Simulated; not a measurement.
# O8Rb4Li2V2, PBE: a self-consistent calculation at fixed positions

Program: an electronic-structure code (development build), plane waves with its own PAW datasets. The cell is a slab in vacuum. It was generated, and needn't be a real material.

## Input

Lengths are in Å, energies in eV and positions fractional. Keys for the starting density, mixing and convergence are left out.

```yaml
crystal:
  lattice:
    - [6.834358, 0.0, 0.0]
    - [2.810296, -9.681814, 0.0]
    - [0.0, 0.0, 14.288985]
  atoms:
    - { symbol: O, position: [0.045033, 0.463569, 0.269133] }
    - { symbol: O, position: [0.548263, 0.039479, 0.188901] }
    - { symbol: O, position: [0.168832, 0.598789, 0.123624] }
    - { symbol: O, position: [0.697457, 0.194145, 0.023044] }
    - { symbol: Rb, position: [0.952546, 0.780541, 0.280027] }
    - { symbol: Rb, position: [0.732228, 0.492513, 0.068831] }
    - { symbol: O, position: [0.179161, 0.324527, 0.092416] }
    - { symbol: O, position: [0.58064, 0.751645, 0.171412] }
    - { symbol: Li, position: [0.319412, 0.744958, 0.08535] }
    - { symbol: Li, position: [0.498187, 0.208348, 0.124564] }
    - { symbol: O, position: [0.48581, 0.373633, 0.207344] }
    - { symbol: O, position: [0.200872, 0.926548, 0.162509] }
    - { symbol: Rb, position: [0.924571, 0.190843, 0.231983] }
    - { symbol: Rb, position: [0.850507, 0.873908, 0.036917] }
    - { symbol: V, position: [0.219439, 0.442834, 0.17153] }
    - { symbol: V, position: [0.428766, 0.900463, 0.216093] }
kpoints:
  mp_grid: { grid: [3, 2, 1], shift: [0.0, 0.5, 0.0] }
magnetization:
  spin_polarized: false
scf:
  occupations: { method: fermi_dirac }
  lower_state_search: "off"
hamiltonian:
  pseudopotentials: { kind: paw }
  xc: pbe
basis:
  ecutwfc: 420
```

## Result

- Free energy: -23849.2711 eV per cell, -1490.5794 eV per atom (its zero depends on the PAW datasets)
- Energy extrapolated to zero smearing: -23849.0672 eV per cell
- Valence electrons: 116
- k-points at the start of the run: 3
- Spin: not polarised

Electrons near each atom are the smooth valence density's integral over a sphere (radii in Å: O 0.95, Rb 1.40, Li 1.40, V 1.40). The spheres may overlap, only waves up to 11 Å⁻¹ are summed, and the values aren't ionic charges.

| Atom | Electrons |
|---|---|
| O 1 | 5.56 |
| O 2 | 5.56 |
| O 3 | 5.74 |
| O 4 | 5.35 |
| Rb 5 | 7.44 |
| Rb 6 | 7.44 |
| O 7 | 5.64 |
| O 8 | 5.67 |
| Li 9 | 2.78 |
| Li 10 | 3.47 |
| O 11 | 5.58 |
| O 12 | 5.68 |
| Rb 13 | 7.44 |
| Rb 14 | 7.43 |
| V 15 | 14.41 |
| V 16 | 13.81 |

Long-wave Fourier components of the smooth valence density, as its integral over the cell times exp(-iG·r), in electrons:

| h k l | d, Å | Re | Im |
|---|---|---|---|
| 0 0 1 | 14.289 | 53.0 | -85.6 |
| 0 1 0 | 9.682 | -3.46 | 2.02 |
| 0 1 1 | 8.015 | 0.02 | -0.14 |
| 0 1 -1 | 8.015 | -6.95 | -4.86 |
| 0 0 2 | 7.144 | -31.4 | -56.3 |
| 1 0 0 | 6.564 | -0.43 | -7.79 |
| 1 1 0 | 6.311 | -11.8 | 11.9 |
| 1 0 1 | 5.964 | -18.7 | 2.28 |
| 1 0 -1 | 5.964 | 10.0 | -1.39 |
| 1 1 1 | 5.773 | 3.89 | 20.5 |
| 1 1 -1 | 5.773 | -6.08 | -5.29 |
| 0 1 2 | 5.749 | -3.98 | 1.49 |
| 0 1 -2 | 5.749 | -1.75 | -10.4 |
| 1 -1 0 | 4.842 | -13.8 | 11.9 |

This state isn't known to be the ground state.
